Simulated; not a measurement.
# Sr2SbTaO6, PBEsol with spin-orbit coupling: a self-consistent calculation at fixed positions

Program: an electronic-structure code (development build), plane waves with its own PAW datasets. The cell is a known structure type with other elements put in, at an estimated volume. It was generated, and needn't be a real material.

## Input

Lengths are in Å, energies in eV and positions fractional. Keys for the starting density, mixing and convergence are left out.

```yaml
crystal:
  lattice:
    - [0.0, 5.612929, 0.0]
    - [5.612929, 0.0, 0.0]
    - [2.806465, 2.806465, -4.082731]
  atoms:
    - { symbol: Sr, position: [0.258, 0.758, 0.484] }
    - { symbol: Sr, position: [0.758, 0.258, 0.484] }
    - { symbol: Sb, position: [0.001, 0.001, 0.998] }
    - { symbol: Ta, position: [0.496, 0.496, 0.008] }
    - { symbol: O, position: [0.767, 0.767, 0.466] }
    - { symbol: O, position: [0.232, 0.232, 0.536] }
    - { symbol: O, position: [0.263, 0.263, 0.956] }
    - { symbol: O, position: [0.263, 0.781, 0.956] }
    - { symbol: O, position: [0.781, 0.781, 0.956] }
    - { symbol: O, position: [0.781, 0.263, 0.956] }
kpoints:
  mp_grid: { grid: [4, 4, 5], shift: [0.5, 0.5, 0.5] }
magnetization:
  noncollinear: true
  spin_orbit: true
scf:
  occupations: { method: fermi_dirac, width: 0.051 }
hamiltonian:
  pseudopotentials: { kind: paw_fr }
  xc: pbesol
basis:
  ecutwfc: 420
```

## Result

- Free energy: -26595.7896 eV per cell, -2659.5790 eV per atom (its zero depends on the PAW datasets)
- Energy extrapolated to zero smearing: -26595.7555 eV per cell
- Valence electrons: 84
- k-points at the start of the run: 26
- Spin: spinor wavefunctions, with every site's spin moment under 0.01 μB

Electrons near each atom are the smooth valence density's integral over a sphere (radii in Å: Sr 1.40, Sb 1.40, Ta 1.40, O 0.95). The spheres may overlap, only waves up to 11 Å⁻¹ are summed, and the values aren't ionic charges.

| Atom | Electrons |
|---|---|
| Sr 1 | 8.05 |
| Sr 2 | 8.05 |
| Sb 3 | 14.70 |
| Ta 4 | 11.58 |
| O 5 | 5.75 |
| O 6 | 5.78 |
| O 7 | 5.78 |
| O 8 | 5.78 |
| O 9 | 5.78 |
| O 10 | 5.78 |

Long-wave Fourier components of the smooth valence density, as its integral over the cell times exp(-iG·r), in electrons:

| h k l | d, Å | Re | Im |
|---|---|---|---|
| 0 1 0 | 4.625 | 4.41 | -0.47 |
| 0 1 1 | 4.625 | 4.41 | 0.47 |
| 1 0 0 | 4.625 | 4.41 | -0.47 |
| 1 0 1 | 4.625 | 4.41 | 0.47 |
| 0 0 1 | 4.083 | 16.7 | 4.20 |
| 1 1 1 | 3.969 | 17.2 | 0.00 |
| 1 -1 0 | 3.969 | 17.2 | 0.00 |
| 1 1 0 | 2.846 | 14.7 | -0.69 |
| 1 1 2 | 2.846 | 14.7 | 0.69 |
| 1 -1 1 | 2.846 | 14.7 | 0.69 |
| 1 -1 -1 | 2.846 | 14.7 | -0.69 |
| 0 2 1 | 2.807 | 14.3 | 0.00 |
| 2 0 1 | 2.807 | 14.3 | 0.00 |
| 0 1 2 | 2.449 | 0.65 | 0.87 |

A later search on this cell and these settings reached a state 14 meV per atom lower, so the state above isn't the ground state.
